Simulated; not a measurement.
# HoTe2, PBE: a self-consistent calculation at fixed positions

Program: an electronic-structure code (development build), plane waves with its own PAW datasets. The cell is a crystal's, with a point defect. It was generated, and needn't be a real material.

## Input

Lengths are in Å, energies in eV and positions fractional. Keys for the starting density, mixing and convergence are left out.

```yaml
crystal:
  lattice:
    - [-2.97921, 5.945573, 2.963869]
    - [2.978539, -0.004061, 2.971319]
    - [2.969826, 2.965768, 0.004653]
  atoms:
    - { symbol: Ho, position: [0.99703, 0.000236, 0.014773] }
    - { symbol: Te, position: [0.23683, 0.705597, 0.557416] }
    - { symbol: Te, position: [0.768801, 0.308017, 0.460064] }
kpoints:
  mp_grid: { grid: [3, 5, 5], shift: [0.5, 0.0, 0.0] }
magnetization:
  spin_polarized: false
scf:
  occupations: { method: fermi_dirac }
  lower_state_search: "off"
hamiltonian:
  pseudopotentials: { kind: paw }
  xc: pbe
basis:
  ecutwfc: 420
```

## Result

- Free energy: -25279.1409 eV per cell, -8426.3803 eV per atom (its zero depends on the PAW datasets)
- Energy extrapolated to zero smearing: -25278.8379 eV per cell
- Valence electrons: 53
- k-points at the start of the run: 38
- Spin: not polarised

Electrons near each atom are the smooth valence density's integral over a sphere (radii in Å: Ho 1.40, Te 1.40). The spheres may overlap, only waves up to 11 Å⁻¹ are summed, and the values aren't ionic charges.

| Atom | Electrons |
|---|---|
| Ho 1 | 19.12 |
| Te 2 | 14.14 |
| Te 3 | 14.18 |

Long-wave Fourier components of the smooth valence density, as the integral over the cell of the density times exp(-iG·r), in electrons:

| h k l | d, Å | Re | Im |
|---|---|---|---|
| 1 0 0 | 6.862 | 21.7 | 0.30 |
| 0 1 1 | 3.586 | 15.3 | -1.44 |
| 0 1 0 | 3.583 | 8.18 | 0.27 |
| 1 0 1 | 3.578 | 19.4 | -1.44 |
| 1 -1 0 | 3.437 | -5.70 | -0.22 |
| 2 0 0 | 3.431 | -5.73 | 1.28 |
| 1 1 1 | 3.430 | -5.94 | 1.28 |
| 0 0 1 | 3.423 | -5.22 | -0.28 |
| 1 -1 -1 | 2.974 | 31.9 | 3.00 |
| 2 0 1 | 2.970 | 31.9 | -2.42 |
| 1 1 0 | 2.967 | 30.3 | -0.79 |
| 2 -1 0 | 2.732 | 14.6 | 0.50 |
| 2 1 1 | 2.725 | 8.86 | -0.21 |
| 1 0 -1 | 2.721 | 5.67 | 1.15 |

This state isn't known to be the ground state. Spin polarisation was switched off, and a magnetic state may lie much lower.
